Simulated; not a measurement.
# Cu2Te4Ga2, a composed functional: a self-consistent calculation at fixed positions

Program: an electronic-structure code (development build), plane waves with its own PAW datasets. The cell is a slab in vacuum. It was generated, and needn't be a real material.

## Input

Lengths are in Å, energies in eV and positions fractional. Keys for the starting density, mixing and convergence are left out.

```yaml
crystal:
  lattice:
    - [6.015248, 0.0, 0.0]
    - [3.006316, -6.681563, 0.0]
    - [0.0, 0.0, 21.47919971]
  atoms:
    - { symbol: Cu, position: [0.979459, 0.039976, 0.40488739], spin: 1.0 }
    - { symbol: Cu, position: [0.686881, 0.600575, 0.48807482], spin: 1.0 }
    - { symbol: Te, position: [0.192807, 0.96008, 0.51372936], spin: 0.0 }
    - { symbol: Te, position: [0.564285, 0.364314, 0.44909612], spin: 0.0 }
    - { symbol: Te, position: [0.854863, 0.781193, 0.39573169], spin: 0.0 }
    - { symbol: Te, position: [0.975747, 0.606967, 0.56905202], spin: 0.0 }
    - { symbol: Ga, position: [0.36129, 0.293866, 0.54324176], spin: 0.0 }
    - { symbol: Ga, position: [0.109103, 0.849069, 0.60426831], spin: 0.0 }
kpoints:
  mp_grid: { grid: [4, 3, 1], shift: [0.5, 0.0, 0.0] }
magnetization:
  spin_polarized: true
scf:
  occupations: { method: fermi_dirac }
hamiltonian:
  pseudopotentials: { kind: paw }
  xc: { exchange: r2scan, correlation: pbesol }
efield:
  axis: 3
  dipole_correction: true
basis:
  ecutwfc: 500
```

## Result

- Free energy: -48875.2251 eV per cell, -6109.4031 eV per atom (its zero depends on the PAW datasets)
- Energy extrapolated to zero smearing: -48875.1474 eV per cell
- Valence electrons: 128
- k-points at the start of the run: 6
- Spin: collinear
- Total spin moment of the cell: about -0.2 μB

Electrons near each atom are the smooth valence density's integral over a sphere (radii in Å: Cu 1.40, Te 1.40, Ga 1.40). The spheres may overlap, only waves up to 11 Å⁻¹ are summed, and the values aren't ionic charges. The spin moments are the program's own, from other spheres that don't overlap.

| Atom | Electrons | Spin moment, μB |
|---|---|---|
| Cu 1 | 18.41 | -0.08 |
| Cu 2 | 18.59 | -0.02 |
| Te 3 | 14.24 | 0.01 |
| Te 4 | 14.22 | -0.02 |
| Te 5 | 14.08 | -0.13 |
| Te 6 | 14.32 | 0.01 |
| Ga 7 | 11.84 | 0.04 |
| Ga 8 | 12.30 | 0.05 |

Long-wave Fourier components of the smooth valence density, as its integral over the cell times exp(-iG·r), in electrons:

| h k l | d, Å | Re | Im |
|---|---|---|---|
| 0 0 1 | 21.479 | -115 | -7.36 |
| 0 0 2 | 10.740 | 80.0 | 11.1 |
| 0 0 3 | 7.160 | -37.6 | -9.37 |
| 0 1 0 | 6.682 | 2.56 | 20.0 |
| 0 1 1 | 6.380 | -2.54 | -23.3 |
| 0 1 -1 | 6.380 | 4.10 | -8.39 |
| 0 1 2 | 5.673 | -3.09 | 17.3 |
| 0 1 -2 | 5.673 | -15.0 | -6.22 |
| 1 0 0 | 5.486 | 25.8 | 7.76 |
| 1 1 0 | 5.485 | 17.0 | 4.98 |
| 0 0 4 | 5.370 | 2.04 | 3.14 |
| 1 0 1 | 5.315 | -1.41 | -7.41 |
| 1 0 -1 | 5.315 | -36.1 | -5.65 |
| 1 1 1 | 5.314 | -14.6 | -8.36 |

This state isn't known to be the ground state.
